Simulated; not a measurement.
# Sb2Na2Ti2O, r2SCAN: a self-consistent calculation at fixed positions

Program: an electronic-structure code (development build), plane waves with its own PAW datasets. The cell is strained, with displaced atoms. It was generated, and needn't be a real material.

## Input

Lengths are in Å, energies in eV and positions fractional. Keys for the starting density, mixing and convergence are left out.

```yaml
crystal:
  lattice:
    - [-0.016558, 4.100681, -0.018377]
    - [4.102871, -0.016558, 0.035818]
    - [1.971748, 2.078699, -8.454026]
  atoms:
    - { symbol: Sb, position: [0.11887, 0.159095, 0.758558] }
    - { symbol: Sb, position: [0.850804, 0.935306, 0.224201] }
    - { symbol: Na, position: [0.380648, 0.266896, 0.386704] }
    - { symbol: Na, position: [0.6853, 0.710524, 0.626251] }
    - { symbol: Ti, position: [0.540896, 0.046442, 0.997932] }
    - { symbol: Ti, position: [0.037614, 0.462395, 0.001389] }
    - { symbol: O, position: [0.460071, 0.521693, 0.016484] }
kpoints:
  mp_grid: { grid: [5, 5, 2], shift: [0.5, 0.5, 0.0] }
magnetization:
  spin_polarized: false
scf:
  occupations: { method: fermi_dirac }
  lower_state_search: "off"
hamiltonian:
  pseudopotentials: { kind: paw }
  xc: r2scan
basis:
  ecutwfc: 500
```

## Result

- Free energy: -21557.4548 eV per cell, -3079.6364 eV per atom (its zero depends on the PAW datasets)
- Energy extrapolated to zero smearing: -21557.4040 eV per cell
- Valence electrons: 78
- k-points at the start of the run: 26
- Spin: not polarised

Electrons near each atom are the smooth valence density's integral over a sphere (radii in Å: Sb 1.40, Na 1.40, Ti 1.40, O 0.95). The spheres may overlap, only waves up to 11 Å⁻¹ are summed, and the values aren't ionic charges.

| Atom | Electrons |
|---|---|
| Sb 1 | 13.33 |
| Sb 2 | 13.41 |
| Na 3 | 8.32 |
| Na 4 | 8.28 |
| Ti 5 | 11.18 |
| Ti 6 | 11.54 |
| O 7 | 5.81 |

Long-wave Fourier components of the smooth valence density, as its integral over the cell times exp(-iG·r), in electrons:

| h k l | d, Å | Re | Im |
|---|---|---|---|
| 0 0 1 | 8.462 | 18.6 | 0.11 |
| 0 0 2 | 4.231 | 2.07 | -3.48 |
| 0 1 0 | 4.003 | 8.30 | -9.10 |
| 1 0 1 | 3.993 | 10.7 | 2.42 |
| 1 0 0 | 3.977 | 1.37 | 2.07 |
| 0 1 1 | 3.971 | 2.38 | -7.35 |
| 0 1 -1 | 3.345 | -4.07 | 0.76 |
| 1 0 2 | 3.331 | -3.74 | -5.36 |
| 1 0 -1 | 3.303 | -3.92 | -4.08 |
| 0 1 2 | 3.291 | -2.61 | -0.22 |
| 1 -1 0 | 2.912 | 18.0 | 8.10 |
| 1 1 1 | 2.889 | 21.2 | -1.12 |
| 0 0 3 | 2.821 | 20.9 | -3.11 |
| 1 -1 1 | 2.769 | -16.7 | 9.70 |

This state isn't known to be the ground state.
